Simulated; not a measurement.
# V2F6, r2SCAN +U: a self-consistent calculation at fixed positions

Program: an electronic-structure code (development build), plane waves with its own PAW datasets. The cell is a known structure type with other elements put in, at an estimated volume. It was generated, and needn't be a real material.

## Input

Lengths are in Å, energies in eV and positions fractional. Keys for the starting density, mixing and convergence are left out.

```yaml
crystal:
  lattice:
    - [0.0, 3.80509372, 3.80509372]
    - [3.80509372, 0.0, 3.80509372]
    - [3.80509372, 3.80509372, 0.0]
  symmetry: { detect: false, time_reversal: true }
  atoms:
    - { symbol: V, position: [0.0, 0.0, 0.0], spin: 2.0 }
    - { symbol: V, position: [0.5, 0.5, 0.5], spin: -2.0 }
    - { symbol: F, position: [0.75, 0.25, 0.25] }
    - { symbol: F, position: [0.25, 0.75, 0.75] }
    - { symbol: F, position: [0.25, 0.75, 0.25] }
    - { symbol: F, position: [0.75, 0.25, 0.75] }
    - { symbol: F, position: [0.25, 0.25, 0.75] }
    - { symbol: F, position: [0.75, 0.75, 0.25] }
kpoints:
  mp_grid: { grid: [4, 4, 4], shift: [0.0, 0.0, 0.0] }
magnetization:
  spin_polarized: true
scf:
  occupations: { method: fermi_dirac }
hamiltonian:
  pseudopotentials: { kind: paw }
  xc: r2scan
  hubbard:
    projectors: all-electron-ortho-atomic
    sites: [{ species: V, l: d, u_eff: 2.97 }]
basis:
  ecutwfc: 500
```

## Result

- Free energy: -10698.4246 eV per cell, -1337.3031 eV per atom (its zero depends on the PAW datasets)
- Energy extrapolated to zero smearing: -10698.4246 eV per cell
- Valence electrons: 68
- k-points at the start of the run: 36
- Spin: collinear
- Total spin moment of the cell: about 0.0 μB

Electrons near each atom are the smooth valence density's integral over a sphere (radii in Å: V 1.40, F 0.96). The spheres may overlap, only waves up to 11 Å⁻¹ are summed, and the values aren't ionic charges. The spin moments are the program's own, from other spheres that don't overlap.

| Atom | Electrons | Spin moment, μB |
|---|---|---|
| V 1 | 13.11 | 1.52 |
| V 2 | 13.11 | -1.52 |
| F 3 | 6.83 | 0.00 |
| F 4 | 6.83 | 0.00 |
| F 5 | 6.83 | 0.00 |
| F 6 | 6.83 | 0.00 |
| F 7 | 6.83 | 0.00 |
| F 8 | 6.83 | 0.00 |

Long-wave Fourier components of the smooth valence density, as the integral over the cell of the density times exp(-iG·r), in electrons:

| h k l | d, Å | Re | Im |
|---|---|---|---|
| 1 0 0 | 4.394 | 0.04 | 0.00 |
| 1 1 1 | 4.394 | -0.04 | 0.00 |
| 0 1 1 | 3.805 | 30.7 | 0.00 |
| 1 0 1 | 3.805 | 30.7 | 0.00 |
| 1 1 0 | 3.805 | 30.7 | 0.00 |
| 0 1 -1 | 2.691 | 4.60 | 0.00 |
| 1 0 -1 | 2.691 | 4.70 | 0.00 |
| 1 1 2 | 2.691 | 4.70 | 0.00 |
| 1 2 1 | 2.691 | 4.70 | 0.00 |
| 1 -1 0 | 2.691 | 4.70 | 0.00 |
| 2 1 1 | 2.691 | 4.81 | 0.00 |
| 1 0 2 | 2.295 | -0.06 | 0.00 |
| 1 1 -1 | 2.295 | 0.06 | 0.00 |
| 1 2 0 | 2.295 | -0.06 | 0.00 |

This state isn't known to be the ground state.
